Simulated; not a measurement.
# Pr2Ag2, PBE: a self-consistent calculation at fixed positions

Program: an electronic-structure code (development build), plane waves with its own PAW datasets. The cell matches entry 1509512 of the Crystallography Open Database, at 0.978 times its volume per atom.

## Input

Lengths are in Å, energies in eV and positions fractional. Keys for the starting density, mixing and convergence are left out.

```yaml
crystal:
  lattice:
    - [3.70758974, 0.0, 0.0]
    - [0.0, 7.41517948, 0.0]
    - [0.0, 0.0, 3.70758974]
  atoms:
    - { symbol: Pr, position: [0.5, 0.25, 0.5], spin: 2.0 }
    - { symbol: Pr, position: [0.5, 0.75, 0.5], spin: 2.0 }
    - { symbol: Ag, position: [0.0, 0.0, 0.0] }
    - { symbol: Ag, position: [0.0, 0.5, 0.0] }
kpoints:
  mp_grid: { grid: [5, 3, 5], shift: [0.5, 0.5, 0.5] }
magnetization:
  spin_polarized: true
scf:
  occupations: { method: fermi_dirac }
hamiltonian:
  pseudopotentials: { kind: paw }
  xc: pbe
basis:
  ecutwfc: 420
```

## Result

- Free energy: -29051.1640 eV per cell, -7262.7910 eV per atom (its zero depends on the PAW datasets)
- Energy extrapolated to zero smearing: -29050.9527 eV per cell
- Valence electrons: 64
- k-points at the start of the run: 38 (the crystal's symmetry wasn't imposed)
- Spin: collinear
- Total spin moment of the cell: about 5.1 μB

Electrons near each atom are the smooth valence density's integral over a sphere (radii in Å: Pr 1.40, Ag 1.40). The spheres may overlap, only waves up to 11 Å⁻¹ are summed, and the values aren't ionic charges. The spin moments are the program's own, from other spheres that don't overlap.

| Atom | Electrons | Spin moment, μB |
|---|---|---|
| Pr 1 | 10.46 | 2.31 |
| Pr 2 | 10.46 | 2.31 |
| Ag 3 | 18.12 | 0.04 |
| Ag 4 | 18.12 | 0.04 |

Long-wave Fourier components of the smooth valence density, as its integral over the cell times exp(-iG·r), in electrons:

| h k l | d, Å | Re | Im |
|---|---|---|---|
| 0 0 1 | 3.708 | 14.4 | 0.00 |
| 0 2 0 | 3.708 | 14.4 | 0.00 |
| 1 0 0 | 3.708 | 14.4 | 0.00 |
| 0 2 1 | 2.622 | 31.7 | 0.00 |
| 0 2 -1 | 2.622 | 31.7 | 0.00 |
| 1 0 1 | 2.622 | 31.7 | 0.00 |
| 1 0 -1 | 2.622 | 31.7 | 0.00 |
| 1 2 0 | 2.622 | 31.7 | 0.00 |
| 1 -2 0 | 2.622 | 31.7 | 0.00 |
| 1 2 1 | 2.141 | 11.9 | 0.00 |
| 1 2 -1 | 2.141 | 11.9 | 0.00 |
| 1 -2 1 | 2.141 | 11.9 | 0.00 |
| 1 -2 -1 | 2.141 | 11.9 | 0.00 |
| 0 0 2 | 1.854 | 18.7 | 0.00 |

This state isn't known to be the ground state. An open f shell has many self-consistent states, and a run often ends in a higher one.
